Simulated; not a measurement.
# W, a composed functional: a self-consistent calculation at fixed positions

Program: an electronic-structure code (development build), plane waves with its own PAW datasets. The system is an isolated atom, molecule or cluster in a periodic box.

## Input

Lengths are in Å, energies in eV and positions fractional. Keys for the starting density, mixing and convergence are left out.

```yaml
crystal:
  lattice:
    - [9.902577, 0.0, 0.0]
    - [0.0, 10.371113, 0.0]
    - [0.0, 0.0, 9.91005]
  atoms:
    - { symbol: W, position: [0.5, 0.5, 0.5], spin: 4.0 }
kpoints:
  mp_grid: { grid: [1, 1, 1], shift: [0.0, 0.0, 0.0] }
magnetization:
  spin_polarized: true
scf:
  occupations: { method: fermi_dirac }
hamiltonian:
  pseudopotentials: { kind: paw }
  xc: { exchange: r2scan, correlation: pbe }
basis:
  ecutwfc: 500
```

## Result

- Free energy: -10387.0274 eV per cell, -10387.0274 eV per atom (its zero depends on the PAW datasets)
- Energy extrapolated to zero smearing: -10387.0274 eV per cell
- Valence electrons: 14
- k-points at the start of the run: 1 (the crystal's symmetry wasn't imposed)
- Spin: collinear
- Total spin moment of the cell: about 6.0 μB

Electrons near each atom are the smooth valence density's integral over a sphere (radii in Å: W 1.40). The spheres may overlap, only waves up to 11 Å⁻¹ are summed, and the values aren't ionic charges. The spin moments are the program's own, from other spheres that don't overlap.

| Atom | Electrons | Spin moment, μB |
|---|---|---|
| W 1 | 12.11 | 6.00 |

Long-wave Fourier components of the smooth valence density, as its integral over the cell times exp(-iG·r), in electrons:

| h k l | d, Å | Re | Im |
|---|---|---|---|
| 0 1 0 | 10.371 | -13.2 | 0.00 |
| 0 0 1 | 9.910 | -13.1 | 0.00 |
| 1 0 0 | 9.903 | -13.1 | 0.00 |
| 0 1 1 | 7.165 | 12.3 | 0.00 |
| 0 1 -1 | 7.165 | 12.3 | 0.00 |
| 1 1 0 | 7.162 | 12.3 | 0.00 |
| 1 -1 0 | 7.162 | 12.3 | 0.00 |
| 1 0 1 | 7.005 | 12.3 | 0.00 |
| 1 0 -1 | 7.005 | 12.3 | 0.00 |
| 1 1 1 | 5.805 | -11.6 | 0.00 |
| 1 1 -1 | 5.805 | -11.6 | 0.00 |
| 1 -1 1 | 5.805 | -11.6 | 0.00 |
| 1 -1 -1 | 5.805 | -11.6 | 0.00 |
| 0 2 0 | 5.186 | 11.1 | 0.00 |

This state isn't known to be the ground state.
